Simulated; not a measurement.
# U2Pb6, PBE +U: a self-consistent calculation at fixed positions

Program: an electronic-structure code (development build), plane waves with its own PAW datasets. The cell matches entry 1522379 of the Crystallography Open Database, at 1.038 times its volume per atom.

## Input

Lengths are in Å, energies in eV and positions fractional. Keys for the starting density, mixing and convergence are left out.

```yaml
crystal:
  lattice:
    - [4.85135566, 0.0, 0.0]
    - [0.0, 4.85135566, 0.0]
    - [0.0, 0.0, 9.70271131]
  atoms:
    - { symbol: U, position: [0.0, 0.0, 0.0], spin: 2.0 }
    - { symbol: U, position: [0.0, 0.0, 0.5], spin: -2.0 }
    - { symbol: Pb, position: [0.0, 0.5, 0.25] }
    - { symbol: Pb, position: [0.0, 0.5, 0.75] }
    - { symbol: Pb, position: [0.5, 0.0, 0.25] }
    - { symbol: Pb, position: [0.5, 0.0, 0.75] }
    - { symbol: Pb, position: [0.5, 0.5, 0.0] }
    - { symbol: Pb, position: [0.5, 0.5, 0.5] }
kpoints:
  mp_grid: { grid: [4, 4, 2], shift: [0.5, 0.5, 0.0] }
magnetization:
  spin_polarized: true
scf:
  occupations: { method: fermi_dirac, width: 0.1072 }
hamiltonian:
  pseudopotentials: { kind: paw }
  xc: pbe
  hubbard:
    projectors: all-electron-ortho-atomic
    sites: [{ species: U, l: f, u_eff: 6.69 }]
basis:
  ecutwfc: 420
```

## Result

- Free energy: -99616.3427 eV per cell, -12452.0428 eV per atom (its zero depends on the PAW datasets)
- Energy extrapolated to zero smearing: -99616.2903 eV per cell
- Valence electrons: 112
- k-points at the start of the run: 16 (the crystal's symmetry wasn't imposed)
- Spin: collinear
- Total spin moment of the cell: about 0.0 μB

Electrons near each atom are the smooth valence density's integral over a sphere (radii in Å: U 1.40, Pb 1.40). The spheres may overlap, only waves up to 11 Å⁻¹ are summed, and the values aren't ionic charges. The spin moments are the program's own, from other spheres that don't overlap.

| Atom | Electrons | Spin moment, μB |
|---|---|---|
| U 1 | 10.92 | 2.98 |
| U 2 | 10.92 | -2.98 |
| Pb 3 | 12.09 | 0.00 |
| Pb 4 | 12.09 | 0.00 |
| Pb 5 | 12.09 | 0.00 |
| Pb 6 | 12.09 | 0.00 |
| Pb 7 | 12.08 | 0.00 |
| Pb 8 | 12.08 | 0.00 |

Long-wave Fourier components of the smooth valence density, as the integral over the cell of the density times exp(-iG·r), in electrons:

| h k l | d, Å | Re | Im |
|---|---|---|---|
| 0 1 0 | 4.851 | -2.51 | 0.00 |
| 1 0 0 | 4.851 | -2.51 | 0.00 |
| 0 0 2 | 4.851 | -2.51 | 0.00 |
| 1 1 0 | 3.430 | -3.63 | 0.00 |
| 1 -1 0 | 3.430 | -3.63 | 0.00 |
| 0 1 2 | 3.430 | -3.63 | 0.00 |
| 0 1 -2 | 3.430 | -3.63 | 0.00 |
| 1 0 2 | 3.430 | -3.63 | 0.00 |
| 1 0 -2 | 3.430 | -3.63 | 0.00 |
| 1 1 2 | 2.801 | 51.5 | 0.00 |
| 1 1 -2 | 2.801 | 51.5 | 0.00 |
| 1 -1 2 | 2.801 | 51.5 | 0.00 |
| 1 -1 -2 | 2.801 | 51.5 | 0.00 |
| 0 2 0 | 2.426 | 42.0 | 0.00 |

This state isn't known to be the ground state. An open f shell has many self-consistent states, and a run often ends in a higher one.
